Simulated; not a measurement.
# S4O12, a composed functional: a self-consistent calculation at fixed positions

Program: an electronic-structure code (development build), plane waves with its own PAW datasets. The cell matches entry 9010982 of the Crystallography Open Database, at 1.030 times its volume per atom.

## Input

Lengths are in Å, energies in eV and positions fractional. Keys for the starting density, mixing and convergence are left out.

```yaml
crystal:
  lattice:
    - [6.26128405, 0.0, 0.0]
    - [0.0, 4.10013117, 0.0]
    - [-3.1894577, 0.0, 8.84451817]
  atoms:
    - { symbol: S, position: [0.171, 0.025, 0.294] }
    - { symbol: S, position: [0.829, 0.525, 0.206] }
    - { symbol: S, position: [0.829, 0.975, 0.706] }
    - { symbol: S, position: [0.171, 0.475, 0.794] }
    - { symbol: O, position: [0.001, 0.275, 0.169] }
    - { symbol: O, position: [0.999, 0.775, 0.331] }
    - { symbol: O, position: [0.999, 0.725, 0.831] }
    - { symbol: O, position: [0.001, 0.225, 0.669] }
    - { symbol: O, position: [0.27, 0.2, 0.431] }
    - { symbol: O, position: [0.73, 0.7, 0.069] }
    - { symbol: O, position: [0.73, 0.8, 0.569] }
    - { symbol: O, position: [0.27, 0.3, 0.931] }
    - { symbol: O, position: [0.281, 0.85, 0.207] }
    - { symbol: O, position: [0.719, 0.35, 0.293] }
    - { symbol: O, position: [0.719, 0.15, 0.793] }
    - { symbol: O, position: [0.281, 0.65, 0.707] }
kpoints:
  mp_grid: { grid: [3, 5, 2], shift: [0.5, 0.5, 0.0] }
magnetization:
  spin_polarized: false
scf:
  occupations: { method: fermi_dirac }
  lower_state_search: "off"
hamiltonian:
  pseudopotentials: { kind: paw }
  xc: { exchange: r2scan, correlation: pbesol }
basis:
  ecutwfc: 500
```

## Result

- Free energy: -10458.6326 eV per cell, -653.6645 eV per atom (its zero depends on the PAW datasets)
- Energy extrapolated to zero smearing: -10458.6326 eV per cell
- Valence electrons: 96
- k-points at the start of the run: 12
- Spin: not polarised

Electrons near each atom are the smooth valence density's integral over a sphere (radii in Å: S 1.32, O 0.95). The spheres may overlap, only waves up to 11 Å⁻¹ are summed, and the values aren't ionic charges.

| Atom | Electrons |
|---|---|
| S 1 | 9.42 |
| S 2 | 9.42 |
| S 3 | 9.42 |
| S 4 | 9.42 |
| O 5 | 5.98 |
| O 6 | 5.98 |
| O 7 | 5.98 |
| O 8 | 5.98 |
| O 9 | 5.96 |
| O 10 | 5.96 |
| O 11 | 5.96 |
| O 12 | 5.96 |
| O 13 | 5.95 |
| O 14 | 5.95 |
| O 15 | 5.95 |
| O 16 | 5.95 |

Long-wave Fourier components of the smooth valence density, as its integral over the cell times exp(-iG·r), in electrons:

| h k l | d, Å | Re | Im |
|---|---|---|---|
| 1 0 0 | 5.890 | 23.2 | 0.00 |
| 0 0 2 | 4.422 | -27.4 | 0.00 |
| 1 0 -2 | 4.307 | -26.2 | 0.00 |
| 0 1 1 | 3.720 | -7.18 | 0.00 |
| 0 1 -1 | 3.720 | -7.18 | 0.00 |
| 1 1 -1 | 3.370 | 19.2 | 0.00 |
| 1 -1 -1 | 3.370 | 19.2 | 0.00 |
| 1 1 0 | 3.365 | -4.40 | 0.00 |
| 1 -1 0 | 3.365 | 4.40 | 0.00 |
| 1 0 2 | 3.071 | -2.65 | 0.00 |
| 0 1 2 | 3.007 | 6.35 | 0.00 |
| 0 1 -2 | 3.007 | -6.35 | 0.00 |
| 1 1 -2 | 2.970 | -4.49 | 0.00 |
| 1 -1 -2 | 2.970 | 4.49 | 0.00 |

This state isn't known to be the ground state.
